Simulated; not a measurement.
# KMnAg2S4, r2SCAN: a self-consistent calculation at fixed positions

Program: an electronic-structure code (development build), plane waves with its own PAW datasets. The cell is a known structure type with other elements put in, at an estimated volume. It was generated, and needn't be a real material.

## Input

Lengths are in Å, energies in eV and positions fractional. Keys for the starting density, mixing and convergence are left out.

```yaml
crystal:
  lattice:
    - [-3.48740477, 3.97183395, 3.35381905]
    - [3.48740477, -3.97183395, 3.35381905]
    - [3.48740477, 3.97183395, -3.35381905]
  atoms:
    - { symbol: K, position: [0.0, 0.0, 0.0] }
    - { symbol: Mn, position: [0.5, 0.0, 0.5] }
    - { symbol: Ag, position: [0.2041, 0.5, 0.7041] }
    - { symbol: Ag, position: [0.7959, 0.5, 0.2959] }
    - { symbol: S, position: [0.5335, 0.3959, 0.5262] }
    - { symbol: S, position: [0.8697, 0.0073, 0.4738] }
    - { symbol: S, position: [0.4665, 0.9927, 0.8624] }
    - { symbol: S, position: [0.1303, 0.6041, 0.1376] }
kpoints:
  mp_grid: { grid: [4, 4, 4], shift: [0.5, 0.5, 0.5] }
magnetization:
  spin_polarized: false
scf:
  occupations: { method: fermi_dirac, width: 0.0154 }
  lower_state_search: "off"
hamiltonian:
  pseudopotentials: { kind: paw }
  xc: r2scan
basis:
  ecutwfc: 500
```

## Result

- Free energy: -24279.9179 eV per cell, -3034.9897 eV per atom (its zero depends on the PAW datasets)
- Energy extrapolated to zero smearing: -24279.9142 eV per cell
- Valence electrons: 86
- k-points at the start of the run: 17
- Spin: not polarised

Electrons near each atom are the smooth valence density's integral over a sphere (radii in Å: K 1.40, Mn 1.40, Ag 1.40, S 1.32). The spheres may overlap, only waves up to 11 Å⁻¹ are summed, and the values aren't ionic charges.

| Atom | Electrons |
|---|---|
| K 1 | 7.85 |
| Mn 2 | 14.38 |
| Ag 3 | 18.01 |
| Ag 4 | 18.01 |
| S 5 | 5.27 |
| S 6 | 5.27 |
| S 7 | 5.27 |
| S 8 | 5.27 |

Long-wave Fourier components of the smooth valence density, as its integral over the cell times exp(-iG·r), in electrons:

| h k l | d, Å | Re | Im |
|---|---|---|---|
| 0 0 1 | 5.241 | -18.2 | 0.00 |
| 1 -1 0 | 5.241 | -18.2 | 0.00 |
| 1 0 0 | 5.125 | 0.73 | 0.00 |
| 0 1 -1 | 5.125 | 0.73 | 0.00 |
| 0 1 0 | 4.835 | -10.5 | 0.00 |
| 1 0 -1 | 4.835 | -10.5 | 0.00 |
| 1 -1 1 | 3.972 | -14.5 | 0.00 |
| 1 -1 -1 | 3.487 | 34.6 | 0.00 |
| 1 1 -1 | 3.354 | 33.4 | 0.00 |
| 0 1 -2 | 3.069 | 36.4 | -8.34 |
| 1 0 1 | 3.069 | 36.4 | -8.34 |
| 1 -2 1 | 3.069 | 36.4 | -8.34 |
| 2 -1 0 | 3.069 | 36.4 | 8.34 |
| 0 1 1 | 2.883 | 2.87 | 5.29 |

This state isn't known to be the ground state.
